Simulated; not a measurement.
# Cr2Mn2F10, PBE: a self-consistent calculation at fixed positions

Program: an electronic-structure code (development build), plane waves with its own PAW datasets. The cell is a slab in vacuum. It was generated, and needn't be a real material.

## Input

Lengths are in Å, energies in eV and positions fractional. Keys for the starting density, mixing and convergence are left out.

```yaml
crystal:
  lattice:
    - [5.372249, 0.0, 0.0]
    - [1.509615, 4.950107, 0.0]
    - [0.0, 0.0, 15.309431]
  atoms:
    - { symbol: Cr, position: [0.336013, 0.310078, 0.401098] }
    - { symbol: Cr, position: [0.170406, 0.171959, 0.18864] }
    - { symbol: Mn, position: [0.76761, 0.699433, 0.288438] }
    - { symbol: Mn, position: [0.558979, 0.587548, 0.06234] }
    - { symbol: F, position: [0.140543, 0.346232, 0.290941] }
    - { symbol: F, position: [0.153428, 0.965626, 0.067587] }
    - { symbol: F, position: [0.074057, 0.628261, 0.395998] }
    - { symbol: F, position: [0.835868, 0.399297, 0.167112] }
    - { symbol: F, position: [0.626876, 0.999853, 0.383389] }
    - { symbol: F, position: [0.473779, 0.923922, 0.189419] }
    - { symbol: F, position: [0.595133, 0.540228, 0.333453] }
    - { symbol: F, position: [0.9827, 0.935803, 0.224462] }
    - { symbol: F, position: [0.74569, 0.833682, 0.014723] }
    - { symbol: F, position: [0.305056, 0.379929, 0.129035] }
kpoints:
  mp_grid: { grid: [4, 4, 1], shift: [0.0, 0.5, 0.0] }
magnetization:
  spin_polarized: false
scf:
  occupations: { method: fermi_dirac }
  lower_state_search: "off"
hamiltonian:
  pseudopotentials: { kind: paw }
  xc: pbe
basis:
  ecutwfc: 420
```

## Result

- Free energy: -22627.0636 eV per cell, -1616.2188 eV per atom (its zero depends on the PAW datasets)
- Energy extrapolated to zero smearing: -22626.4501 eV per cell
- Valence electrons: 128
- k-points at the start of the run: 8
- Spin: not polarised

Electrons near each atom are the smooth valence density's integral over a sphere (radii in Å: Cr 1.40, Mn 1.40, F 0.96). The spheres may overlap, only waves up to 11 Å⁻¹ are summed, and the values aren't ionic charges.

| Atom | Electrons |
|---|---|
| Cr 1 | 13.57 |
| Cr 2 | 15.33 |
| Mn 3 | 15.45 |
| Mn 4 | 13.81 |
| F 5 | 6.79 |
| F 6 | 6.60 |
| F 7 | 6.71 |
| F 8 | 6.71 |
| F 9 | 6.69 |
| F 10 | 6.73 |
| F 11 | 6.88 |
| F 12 | 6.70 |
| F 13 | 6.58 |
| F 14 | 6.74 |

Long-wave Fourier components of the smooth valence density, as its integral over the cell times exp(-iG·r), in electrons:

| h k l | d, Å | Re | Im |
|---|---|---|---|
| 0 0 1 | 15.309 | 13.5 | -89.9 |
| 0 0 2 | 7.655 | -18.2 | -3.35 |
| 1 0 0 | 5.139 | -5.90 | -2.30 |
| 0 0 3 | 5.103 | 11.3 | -19.2 |
| 0 1 0 | 4.950 | -9.77 | 3.13 |
| 1 0 1 | 4.872 | -4.87 | 2.08 |
| 1 0 -1 | 4.872 | 1.23 | 5.24 |
| 0 1 1 | 4.710 | 3.24 | 14.6 |
| 0 1 -1 | 4.710 | 8.20 | 1.85 |
| 1 0 2 | 4.266 | -22.2 | -4.03 |
| 1 0 -2 | 4.266 | -8.07 | 1.98 |
| 1 1 0 | 4.235 | -27.9 | -9.51 |
| 0 1 2 | 4.157 | -6.41 | -1.95 |
| 0 1 -2 | 4.157 | 1.04 | 15.6 |

This state isn't known to be the ground state.
